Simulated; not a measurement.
# CaAg2As2, a composed functional: a self-consistent calculation at fixed positions

Program: an electronic-structure code (development build), plane waves with its own PAW datasets. The cell is a known structure type with other elements put in, then strained and with its atoms displaced. It was generated, and needn't be a real material.

## Input

Lengths are in Å, energies in eV and positions fractional. Keys for the starting density, mixing and convergence are left out.

```yaml
crystal:
  lattice:
    - [-0.001386, 4.43059, 0.001249]
    - [4.462747, -0.001386, 0.009451]
    - [2.219523, 2.213127, -5.241755]
  atoms:
    - { symbol: Ca, position: [0.029615, 0.022434, 0.997261] }
    - { symbol: Ag, position: [0.743565, 0.234112, 0.5151] }
    - { symbol: Ag, position: [0.299184, 0.76847, 0.474269] }
    - { symbol: As, position: [0.385062, 0.357193, 0.246309] }
    - { symbol: As, position: [0.632244, 0.57551, 0.807762] }
kpoints:
  mp_grid: { grid: [5, 5, 4], shift: [0.0, 0.5, 0.0] }
magnetization:
  spin_polarized: false
scf:
  occupations: { method: fermi_dirac }
  lower_state_search: "off"
hamiltonian:
  pseudopotentials: { kind: paw }
  xc: { exchange: b88, correlation: lyp }
basis:
  ecutwfc: 420
```

## Result

- Free energy: -26768.8079 eV per cell, -5353.7616 eV per atom (its zero depends on the PAW datasets)
- Energy extrapolated to zero smearing: -26768.7848 eV per cell
- Valence electrons: 78
- k-points at the start of the run: 51
- Spin: not polarised

Electrons near each atom are the smooth valence density's integral over a sphere (radii in Å: Ca 1.40, Ag 1.40, As 1.40). The spheres may overlap, only waves up to 11 Å⁻¹ are summed, and the values aren't ionic charges.

| Atom | Electrons |
|---|---|
| Ca 1 | 8.39 |
| Ag 2 | 18.19 |
| Ag 3 | 18.20 |
| As 4 | 14.39 |
| As 5 | 14.25 |

Long-wave Fourier components of the smooth valence density, as its integral over the cell times exp(-iG·r), in electrons:

| h k l | d, Å | Re | Im |
|---|---|---|---|
| 0 0 1 | 5.247 | -19.9 | -1.77 |
| 0 1 0 | 4.113 | -7.94 | -4.90 |
| 0 1 1 | 4.101 | -10.9 | -1.64 |
| 1 0 0 | 4.082 | -15.4 | 0.36 |
| 1 0 1 | 4.081 | -11.0 | 3.04 |
| 1 -1 0 | 3.145 | -0.18 | -2.40 |
| 1 1 1 | 3.143 | 0.49 | 0.77 |
| 0 1 -1 | 2.759 | 7.94 | 2.77 |
| 0 1 2 | 2.747 | 10.7 | -1.97 |
| 1 0 -1 | 2.746 | 22.5 | -1.01 |
| 1 0 2 | 2.745 | 14.0 | -3.80 |
| 1 -1 1 | 2.701 | 33.0 | -4.50 |
| 1 1 0 | 2.700 | 29.0 | -4.51 |
| 1 -1 -1 | 2.695 | 29.5 | -4.11 |

This state isn't known to be the ground state.
